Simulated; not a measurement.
# Mo4Li4Te8, a composed functional: a self-consistent calculation at fixed positions

Program: an electronic-structure code (development build), plane waves with its own PAW datasets. The cell is a known structure type with other elements put in, at an estimated volume. It was generated, and needn't be a real material.

## Input

Lengths are in Å, energies in eV and positions fractional. Keys for the starting density, mixing and convergence are left out.

```yaml
crystal:
  lattice:
    - [4.20251591, 6.17066645, 0.0]
    - [-3.57125829, 6.17066645, 0.0]
    - [0.11325131, 0.26252014, 6.97189113]
  atoms:
    - { symbol: Mo, position: [0.506, 0.2282, 0.5138] }
    - { symbol: Mo, position: [0.494, 0.7718, 0.4862] }
    - { symbol: Li, position: [0.03, 0.7181, 0.013] }
    - { symbol: Li, position: [0.97, 0.2819, 0.987] }
    - { symbol: Mo, position: [0.9187, 0.8064, 0.4977] }
    - { symbol: Mo, position: [0.0813, 0.1936, 0.5023] }
    - { symbol: Te, position: [0.1033, 0.4336, 0.7569] }
    - { symbol: Te, position: [0.8967, 0.5664, 0.2431] }
    - { symbol: Te, position: [0.6638, 0.899, 0.7863] }
    - { symbol: Te, position: [0.3362, 0.101, 0.2137] }
    - { symbol: Te, position: [0.1349, 0.8809, 0.771] }
    - { symbol: Te, position: [0.8651, 0.1191, 0.229] }
    - { symbol: Te, position: [0.6979, 0.3757, 0.7441] }
    - { symbol: Te, position: [0.3021, 0.6243, 0.2559] }
    - { symbol: Li, position: [0.537, 0.1986, 0.009] }
    - { symbol: Li, position: [0.463, 0.8014, 0.991] }
kpoints:
  mp_grid: { grid: [3, 3, 3], shift: [0.5, 0.5, 0.5] }
magnetization:
  spin_polarized: false
scf:
  occupations: { method: fermi_dirac }
  lower_state_search: "off"
hamiltonian:
  pseudopotentials: { kind: paw }
  xc: { exchange: { b88: 0.56, pbe: 0.44 }, correlation: pbe }
basis:
  ecutwfc: 420
```

## Result

- Free energy: -76612.5876 eV per cell, -4788.2867 eV per atom (its zero depends on the PAW datasets)
- Energy extrapolated to zero smearing: -76612.4959 eV per cell
- Valence electrons: 196
- k-points at the start of the run: 14
- Spin: not polarised

Electrons near each atom are the smooth valence density's integral over a sphere (radii in Å: Mo 1.40, Li 1.40, Te 1.40). The spheres may overlap, only waves up to 11 Å⁻¹ are summed, and the values aren't ionic charges.

| Atom | Electrons |
|---|---|
| Mo 1 | 12.34 |
| Mo 2 | 12.34 |
| Li 3 | 3.45 |
| Li 4 | 3.45 |
| Mo 5 | 12.65 |
| Mo 6 | 12.65 |
| Te 7 | 14.31 |
| Te 8 | 14.31 |
| Te 9 | 14.36 |
| Te 10 | 14.36 |
| Te 11 | 14.26 |
| Te 12 | 14.26 |
| Te 13 | 14.21 |
| Te 14 | 14.21 |
| Li 15 | 3.09 |
| Li 16 | 3.09 |

Long-wave Fourier components of the smooth valence density, as its integral over the cell times exp(-iG·r), in electrons:

| h k l | d, Å | Re | Im |
|---|---|---|---|
| 0 0 1 | 6.972 | -28.6 | 0.00 |
| 1 0 0 | 6.725 | 14.5 | 0.00 |
| 0 1 0 | 6.425 | 9.92 | 0.00 |
| 1 1 0 | 6.166 | -6.81 | 0.00 |
| 1 0 1 | 4.922 | -7.78 | 0.00 |
| 1 0 -1 | 4.762 | 14.0 | 0.00 |
| 0 1 1 | 4.743 | -4.56 | 0.00 |
| 1 1 1 | 4.708 | -1.19 | 0.00 |
| 0 1 -1 | 4.707 | -1.99 | 0.00 |
| 1 1 -1 | 4.535 | 3.51 | 0.00 |
| 1 -1 0 | 3.881 | -12.1 | 0.00 |
| 2 1 0 | 3.711 | -5.15 | 0.00 |
| 1 2 0 | 3.559 | -3.59 | 0.00 |
| 0 0 2 | 3.486 | -38.6 | 0.00 |

This state isn't known to be the ground state.
